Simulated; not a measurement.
# K3O8P2, a composed functional: a self-consistent calculation at fixed positions

Program: an electronic-structure code (development build), plane waves with its own PAW datasets. The cell is a known structure type with other elements put in, at an estimated volume. It was generated, and needn't be a real material.

## Input

Lengths are in Å, energies in eV and positions fractional. Keys for the starting density, mixing and convergence are left out.

```yaml
crystal:
  lattice:
    - [2.012965, -5.165649, 0.0]
    - [2.012965, -2.190614, -4.678156]
    - [5.621537, 5.165649, 0.0]
  atoms:
    - { symbol: K, position: [0.416, 0.792, 0.624] }
    - { symbol: K, position: [0.584, 0.208, 0.376] }
    - { symbol: O, position: [0.674, 0.663, 0.011] }
    - { symbol: O, position: [0.326, 0.337, 0.989] }
    - { symbol: K, position: [0.0, 0.0, 0.0] }
    - { symbol: O, position: [0.027, 0.258, 0.312] }
    - { symbol: O, position: [0.027, 0.715, 0.312] }
    - { symbol: O, position: [0.57, 0.715, 0.312] }
    - { symbol: O, position: [0.973, 0.742, 0.688] }
    - { symbol: O, position: [0.43, 0.285, 0.688] }
    - { symbol: O, position: [0.973, 0.285, 0.688] }
    - { symbol: P, position: [0.824, 0.588, 0.236] }
    - { symbol: P, position: [0.176, 0.412, 0.764] }
kpoints:
  mp_grid: { grid: [4, 4, 3], shift: [0.5, 0.0, 0.5] }
magnetization:
  spin_polarized: false
scf:
  occupations: { method: fermi_dirac, width: 0.0314 }
  lower_state_search: "off"
hamiltonian:
  pseudopotentials: { kind: paw }
  xc: { exchange: { rpbe: 0.11, slater: 0.89 }, correlation: lda }
basis:
  ecutwfc: 420
```

## Result

- Free energy: -10437.6056 eV per cell, -802.8927 eV per atom (its zero depends on the PAW datasets)
- Energy extrapolated to zero smearing: -10437.5650 eV per cell
- Valence electrons: 85
- k-points at the start of the run: 16
- Spin: not polarised

Electrons near each atom are the smooth valence density's integral over a sphere (radii in Å: K 1.40, O 0.95, P 1.39). The spheres may overlap, only waves up to 11 Å⁻¹ are summed, and the values aren't ionic charges.

| Atom | Electrons |
|---|---|
| K 1 | 7.88 |
| K 2 | 7.88 |
| O 3 | 5.70 |
| O 4 | 5.70 |
| K 5 | 7.85 |
| O 6 | 5.73 |
| O 7 | 5.73 |
| O 8 | 5.73 |
| O 9 | 5.73 |
| O 10 | 5.73 |
| O 11 | 5.73 |
| P 12 | 9.45 |
| P 13 | 9.45 |

Long-wave Fourier components of the smooth valence density, as its integral over the cell times exp(-iG·r), in electrons:

| h k l | d, Å | Re | Im |
|---|---|---|---|
| 0 0 1 | 6.931 | -4.30 | 0.00 |
| 1 0 -1 | 4.678 | -5.45 | 0.00 |
| 1 1 0 | 4.678 | -5.45 | 0.00 |
| 0 1 0 | 4.678 | -5.45 | 0.00 |
| 0 1 1 | 4.359 | 4.08 | 0.00 |
| 1 0 0 | 4.359 | 4.07 | 0.00 |
| 1 1 -1 | 4.359 | 4.08 | 0.00 |
| 1 0 -2 | 3.527 | -3.46 | 0.00 |
| 1 1 1 | 3.527 | -3.46 | 0.00 |
| 0 1 -1 | 3.527 | -3.46 | 0.00 |
| 0 0 2 | 3.466 | -9.24 | 0.00 |
| 0 1 2 | 3.143 | 12.0 | 0.00 |
| 1 0 1 | 3.143 | 12.0 | 0.00 |
| 1 1 -2 | 3.143 | 12.0 | 0.00 |

This state isn't known to be the ground state.
